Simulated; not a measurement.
# Te, PBE: a self-consistent calculation at fixed positions

Program: an electronic-structure code (development build), plane waves with its own PAW datasets. The system is an isolated atom, molecule or cluster in a periodic box.

## Input

Lengths are in Å, energies in eV and positions fractional. Keys for the starting density, mixing and convergence are left out.

```yaml
crystal:
  lattice:
    - [7.58066, 0.0, 0.0]
    - [0.0, 7.454618, 0.0]
    - [0.0, 0.0, 9.554495]
  atoms:
    - { symbol: Te, position: [0.73877, 0.591468, 0.272284] }
kpoints:
  mp_grid: { grid: [1, 1, 1], shift: [0.0, 0.0, 0.0] }
magnetization:
  spin_polarized: false
scf:
  occupations: { method: fermi_dirac }
  lower_state_search: "off"
hamiltonian:
  pseudopotentials: { kind: paw }
  xc: pbe
basis:
  ecutwfc: 420
```

## Result

- Free energy: -6977.1772 eV per cell, -6977.1772 eV per atom (its zero depends on the PAW datasets)
- Energy extrapolated to zero smearing: -6976.9863 eV per cell
- Valence electrons: 16
- k-points at the start of the run: 1
- Spin: not polarised

Electrons near each atom are the smooth valence density's integral over a sphere (radii in Å: Te 1.40). The spheres may overlap, only waves up to 11 Å⁻¹ are summed, and the values aren't ionic charges.

| Atom | Electrons |
|---|---|
| Te 1 | 13.82 |

Long-wave Fourier components of the smooth valence density, as its integral over the cell times exp(-iG·r), in electrons:

| h k l | d, Å | Re | Im |
|---|---|---|---|
| 0 0 1 | 9.555 | -2.09 | -14.8 |
| 1 0 0 | 7.581 | -1.02 | 14.4 |
| 0 1 0 | 7.455 | -12.1 | 7.82 |
| 1 0 1 | 5.939 | 13.6 | -0.94 |
| 1 0 -1 | 5.939 | -13.3 | -2.84 |
| 0 1 1 | 5.877 | 8.87 | 10.2 |
| 0 1 -1 | 5.877 | -5.70 | -12.3 |
| 1 1 0 | 5.315 | -6.32 | -11.5 |
| 1 -1 0 | 5.315 | 7.87 | -10.5 |
| 0 0 2 | 4.777 | -12.0 | 3.46 |
| 1 1 1 | 4.645 | -9.90 | 7.43 |
| 1 1 -1 | 4.645 | 11.6 | -4.41 |
| 1 -1 1 | 4.645 | -10.8 | -6.00 |
| 1 -1 -1 | 4.645 | 8.76 | 8.75 |

This state isn't known to be the ground state.
